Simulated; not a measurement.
# Nd2NO3Al, r2SCAN: a self-consistent calculation at fixed positions

Program: an electronic-structure code (development build), plane waves with its own PAW datasets. The cell is strained, with displaced atoms. It was generated, and needn't be a real material.

## Input

Lengths are in Å, energies in eV and positions fractional. Keys for the starting density, mixing and convergence are left out.

```yaml
crystal:
  lattice:
    - [0.001335, 3.711882, 1.9e-05]
    - [3.717343, 0.001335, -0.001294]
    - [1.861528, 1.856576, -6.271148]
  atoms:
    - { symbol: Nd, position: [0.589575, 0.711091, 0.728106] }
    - { symbol: "N", position: [0.143745, 0.145707, 0.646712] }
    - { symbol: O, position: [0.44577, 0.037453, 0.986678] }
    - { symbol: O, position: [0.063263, 0.423509, 0.978639] }
    - { symbol: Al, position: [0.982349, 0.004166, 0.979626] }
    - { symbol: O, position: [0.847966, 0.88036, 0.333527] }
    - { symbol: Nd, position: [0.331423, 0.36294, 0.259048] }
kpoints:
  mp_grid: { grid: [5, 5, 3], shift: [0.0, 0.5, 0.0] }
magnetization:
  spin_polarized: false
scf:
  occupations: { method: fermi_dirac }
  lower_state_search: standard
hamiltonian:
  pseudopotentials: { kind: paw }
  xc: r2scan
basis:
  ecutwfc: 500
```

## Result

- Free energy: -17325.3166 eV per cell, -2475.0452 eV per atom (its zero depends on the PAW datasets)
- Energy extrapolated to zero smearing: -17324.9883 eV per cell
- Valence electrons: 54
- k-points at the start of the run: 38
- Spin: not polarised

Electrons near each atom are the smooth valence density's integral over a sphere (radii in Å: Nd 1.40, N 1.02, O 0.95, Al 1.40). The spheres may overlap, only waves up to 11 Å⁻¹ are summed, and the values aren't ionic charges.

| Atom | Electrons |
|---|---|
| Nd 1 | 11.68 |
| N 2 | 4.85 |
| O 3 | 5.92 |
| O 4 | 5.98 |
| Al 5 | 4.57 |
| O 6 | 5.66 |
| Nd 7 | 11.60 |

Long-wave Fourier components of the smooth valence density, as its integral over the cell times exp(-iG·r), in electrons:

| h k l | d, Å | Re | Im |
|---|---|---|---|
| 0 0 1 | 6.271 | 5.28 | 0.30 |
| 0 1 1 | 3.565 | -9.29 | -2.01 |
| 0 1 0 | 3.563 | 0.23 | -1.61 |
| 1 0 0 | 3.559 | -4.50 | -5.31 |
| 1 0 1 | 3.559 | -5.81 | -6.74 |
| 0 0 2 | 3.135 | -7.21 | 1.55 |
| 0 1 2 | 2.779 | 1.45 | -4.26 |
| 0 1 -1 | 2.777 | 3.49 | -4.68 |
| 1 0 -1 | 2.776 | 1.35 | -1.13 |
| 1 0 2 | 2.776 | 2.57 | -0.30 |
| 1 1 1 | 2.628 | 9.40 | -1.47 |
| 1 -1 0 | 2.626 | 10.5 | 6.69 |
| 1 1 2 | 2.424 | -11.4 | -3.30 |
| 1 1 0 | 2.423 | -11.8 | 0.24 |

This state isn't known to be the ground state.
